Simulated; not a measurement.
# Y3Fe9, r2SCAN: a self-consistent calculation at fixed positions

Program: an electronic-structure code (development build), plane waves with its own PAW datasets. The cell is a known structure type with other elements put in, then strained and with its atoms displaced. It was generated, and needn't be a real material.

## Input

Lengths are in Å, energies in eV and positions fractional. Keys for the starting density, mixing and convergence are left out.

```yaml
crystal:
  lattice:
    - [2.55383, 4.333497, -0.034561]
    - [-2.46691, 4.283314, -0.036377]
    - [-0.026071, -2.937723, 8.186036]
  atoms:
    - { symbol: "Y", position: [0.139045, 0.129291, 0.43202] }
    - { symbol: "Y", position: [0.862118, 0.887819, 0.606719] }
    - { symbol: Fe, position: [0.570017, 0.111358, 0.25844] }
    - { symbol: Fe, position: [0.61285, 0.557726, 0.250867] }
    - { symbol: Fe, position: [0.073229, 0.633039, 0.251761] }
    - { symbol: Fe, position: [0.398585, 0.895134, 0.724447] }
    - { symbol: Fe, position: [0.903774, 0.438813, 0.72638] }
    - { symbol: Fe, position: [0.44459, 0.362728, 0.758742] }
    - { symbol: Fe, position: [0.292375, 0.325286, 0.004744] }
    - { symbol: Fe, position: [0.789125, 0.613165, 0.015285] }
    - { symbol: "Y", position: [0.027563, 0.991443, 0.021129] }
    - { symbol: Fe, position: [0.488924, 0.475799, 0.490738] }
kpoints:
  mp_grid: { grid: [4, 4, 3], shift: [0.5, 0.5, 0.5] }
magnetization:
  spin_polarized: false
scf:
  occupations: { method: gaussian, width: 0.0446 }
  lower_state_search: "off"
hamiltonian:
  pseudopotentials: { kind: paw }
  xc: r2scan
basis:
  ecutwfc: 500
```

## Result

- Free energy: -51942.6080 eV per cell, -4328.5507 eV per atom (its zero depends on the PAW datasets)
- Energy extrapolated to zero smearing: -51942.5967 eV per cell
- Valence electrons: 177
- k-points at the start of the run: 24
- Spin: not polarised

Electrons near each atom are the smooth valence density's integral over a sphere (radii in Å: Y 1.40, Fe 1.40). The spheres may overlap, only waves up to 11 Å⁻¹ are summed, and the values aren't ionic charges.

| Atom | Electrons |
|---|---|
| Y 1 | 9.18 |
| Y 2 | 9.26 |
| Fe 3 | 16.03 |
| Fe 4 | 15.86 |
| Fe 5 | 16.23 |
| Fe 6 | 15.98 |
| Fe 7 | 16.02 |
| Fe 8 | 15.87 |
| Fe 9 | 15.96 |
| Fe 10 | 16.08 |
| Y 11 | 9.02 |
| Fe 12 | 16.09 |

Long-wave Fourier components of the smooth valence density, as its integral over the cell times exp(-iG·r), in electrons:

| h k l | d, Å | Re | Im |
|---|---|---|---|
| 0 0 1 | 8.162 | 3.35 | -2.42 |
| 1 0 0 | 4.302 | -19.6 | 1.37 |
| 1 1 -1 | 4.254 | -40.3 | 5.52 |
| 0 1 0 | 4.229 | -33.4 | -6.35 |
| 1 0 -1 | 4.130 | 3.87 | 1.47 |
| 0 0 2 | 4.081 | -25.5 | -10.0 |
| 0 1 -1 | 4.068 | -13.8 | -3.55 |
| 1 1 0 | 4.043 | -10.4 | 5.10 |
| 1 1 -2 | 3.550 | 6.42 | -6.65 |
| 1 0 1 | 3.547 | 19.6 | -1.29 |
| 0 1 1 | 3.504 | 3.24 | 2.26 |
| 1 0 -2 | 3.275 | 8.06 | -0.90 |
| 0 1 -2 | 3.245 | -8.02 | -3.43 |
| 1 1 1 | 3.208 | -6.35 | -1.09 |

This state isn't known to be the ground state.
